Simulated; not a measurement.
# Sn8Ta4, PBE: a self-consistent calculation at fixed positions

Program: an electronic-structure code (development build), plane waves with its own PAW datasets. The cell is disordered. It was generated, and needn't be a real material.

## Input

Lengths are in Å, energies in eV and positions fractional. Keys for the starting density, mixing and convergence are left out.

```yaml
crystal:
  lattice:
    - [6.121722, -0.47215, 0.37409]
    - [-0.96069, 6.402905, 0.585153]
    - [0.044939, -0.543699, 6.544499]
  atoms:
    - { symbol: Sn, position: [0.354755, 0.241849, 0.785033] }
    - { symbol: Sn, position: [0.318884, 0.944005, 0.506469] }
    - { symbol: Sn, position: [0.177944, 0.29633, 0.43442] }
    - { symbol: Sn, position: [0.201174, 0.587885, 0.720141] }
    - { symbol: Ta, position: [0.424716, 0.675936, 0.088246] }
    - { symbol: Ta, position: [0.992825, 0.319218, 0.052068] }
    - { symbol: Ta, position: [0.729925, 0.587581, 0.729434] }
    - { symbol: Ta, position: [0.041753, 0.872565, 0.993641] }
    - { symbol: Sn, position: [0.461047, 0.135713, 0.149295] }
    - { symbol: Sn, position: [0.778342, 0.580882, 0.298179] }
    - { symbol: Sn, position: [0.74622, 0.069424, 0.754383] }
    - { symbol: Sn, position: [0.824329, 0.99312, 0.359485] }
kpoints:
  mp_grid: { grid: [3, 3, 3], shift: [0.5, 0.5, 0.0] }
magnetization:
  spin_polarized: false
scf:
  occupations: { method: fermi_dirac }
  lower_state_search: "off"
hamiltonian:
  pseudopotentials: { kind: paw }
  xc: pbe
basis:
  ecutwfc: 420
```

## Result

- Free energy: -87912.2320 eV per cell, -7326.0193 eV per atom (its zero depends on the PAW datasets)
- Energy extrapolated to zero smearing: -87912.0971 eV per cell
- Valence electrons: 164
- k-points at the start of the run: 14
- Spin: not polarised

Electrons near each atom are the smooth valence density's integral over a sphere (radii in Å: Sn 1.40, Ta 1.40). The spheres may overlap, only waves up to 11 Å⁻¹ are summed, and the values aren't ionic charges.

| Atom | Electrons |
|---|---|
| Sn 1 | 12.75 |
| Sn 2 | 12.57 |
| Sn 3 | 12.65 |
| Sn 4 | 12.69 |
| Ta 5 | 11.01 |
| Ta 6 | 11.21 |
| Ta 7 | 11.03 |
| Ta 8 | 11.15 |
| Sn 9 | 12.53 |
| Sn 10 | 12.52 |
| Sn 11 | 12.43 |
| Sn 12 | 12.58 |

Long-wave Fourier components of the smooth valence density, as its integral over the cell times exp(-iG·r), in electrons:

| h k l | d, Å | Re | Im |
|---|---|---|---|
| 0 0 1 | 6.547 | 2.77 | 2.82 |
| 0 1 0 | 6.344 | 7.35 | -7.49 |
| 1 0 0 | 5.987 | 2.46 | -7.43 |
| 1 -1 0 | 4.923 | 5.68 | 1.21 |
| 0 1 1 | 4.611 | -4.26 | -5.53 |
| 1 0 1 | 4.598 | 7.78 | -0.96 |
| 0 1 -1 | 4.503 | -5.22 | 7.03 |
| 1 0 -1 | 4.258 | -8.73 | 3.36 |
| 1 -1 1 | 4.023 | -5.46 | -5.63 |
| 1 1 0 | 3.945 | -15.3 | 3.61 |
| 1 -1 -1 | 3.853 | -2.03 | 2.43 |
| 1 1 1 | 3.482 | -5.04 | 10.0 |
| 1 1 -1 | 3.285 | 26.7 | -1.26 |
| 0 0 2 | 3.274 | -12.4 | -0.02 |

This state isn't known to be the ground state.
